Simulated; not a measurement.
# GaO2Ag, PBE: a self-consistent calculation at fixed positions

Program: an electronic-structure code (development build), plane waves with its own PAW datasets. The cell is a known structure type with other elements put in, then strained and with its atoms displaced. It was generated, and needn't be a real material.

## Input

Lengths are in Å, energies in eV and positions fractional. Keys for the starting density, mixing and convergence are left out.

```yaml
crystal:
  lattice:
    - [0.830429, -1.374811, -2.607631]
    - [0.01348, 1.677048, -2.655722]
    - [5.294566, 1.317505, 2.541998]
  atoms:
    - { symbol: Ga, position: [0.475437, 0.478749, 0.499418] }
    - { symbol: O, position: [0.157711, 0.131984, 0.340507] }
    - { symbol: O, position: [0.88131, 0.871362, 0.666606] }
    - { symbol: Ag, position: [0.970068, 0.004235, 0.995539] }
kpoints:
  mp_grid: { grid: [7, 7, 3], shift: [0.0, 0.0, 0.5] }
magnetization:
  spin_polarized: false
scf:
  occupations: { method: fermi_dirac }
  lower_state_search: "off"
hamiltonian:
  pseudopotentials: { kind: paw }
  xc: pbe
basis:
  ecutwfc: 420
```

## Result

- Free energy: -12507.6530 eV per cell, -3126.9132 eV per atom (its zero depends on the PAW datasets)
- Energy extrapolated to zero smearing: -12507.6526 eV per cell
- Valence electrons: 44
- k-points at the start of the run: 74
- Spin: not polarised

Electrons near each atom are the smooth valence density's integral over a sphere (radii in Å: Ga 1.40, O 0.95, Ag 1.40). The spheres may overlap, only waves up to 11 Å⁻¹ are summed, and the values aren't ionic charges.

| Atom | Electrons |
|---|---|
| Ga 1 | 12.86 |
| O 2 | 5.77 |
| O 3 | 5.77 |
| Ag 4 | 18.37 |

Long-wave Fourier components of the smooth valence density, as the integral over the cell of the density times exp(-iG·r), in electrons:

| h k l | d, Å | Re | Im |
|---|---|---|---|
| 0 0 1 | 5.803 | -0.41 | 0.56 |
| 0 0 2 | 2.902 | 17.2 | 0.94 |
| 0 1 0 | 2.721 | 8.92 | -1.51 |
| 1 0 0 | 2.664 | 8.20 | 0.18 |
| 1 1 -1 | 2.624 | 10.5 | -1.66 |
| 0 1 -1 | 2.622 | 21.7 | 0.50 |
| 1 1 0 | 2.574 | 17.9 | 4.22 |
| 1 0 -1 | 2.543 | 21.4 | 2.72 |
| 0 1 1 | 2.330 | 10.7 | 1.32 |
| 1 0 1 | 2.315 | 10.4 | 4.41 |
| 1 1 -2 | 2.242 | 11.1 | 3.65 |
| 0 1 -2 | 2.156 | -4.55 | -1.92 |
| 1 1 1 | 2.151 | -3.17 | 0.45 |
| 1 0 -2 | 2.096 | -4.58 | 0.60 |

This state isn't known to be the ground state.
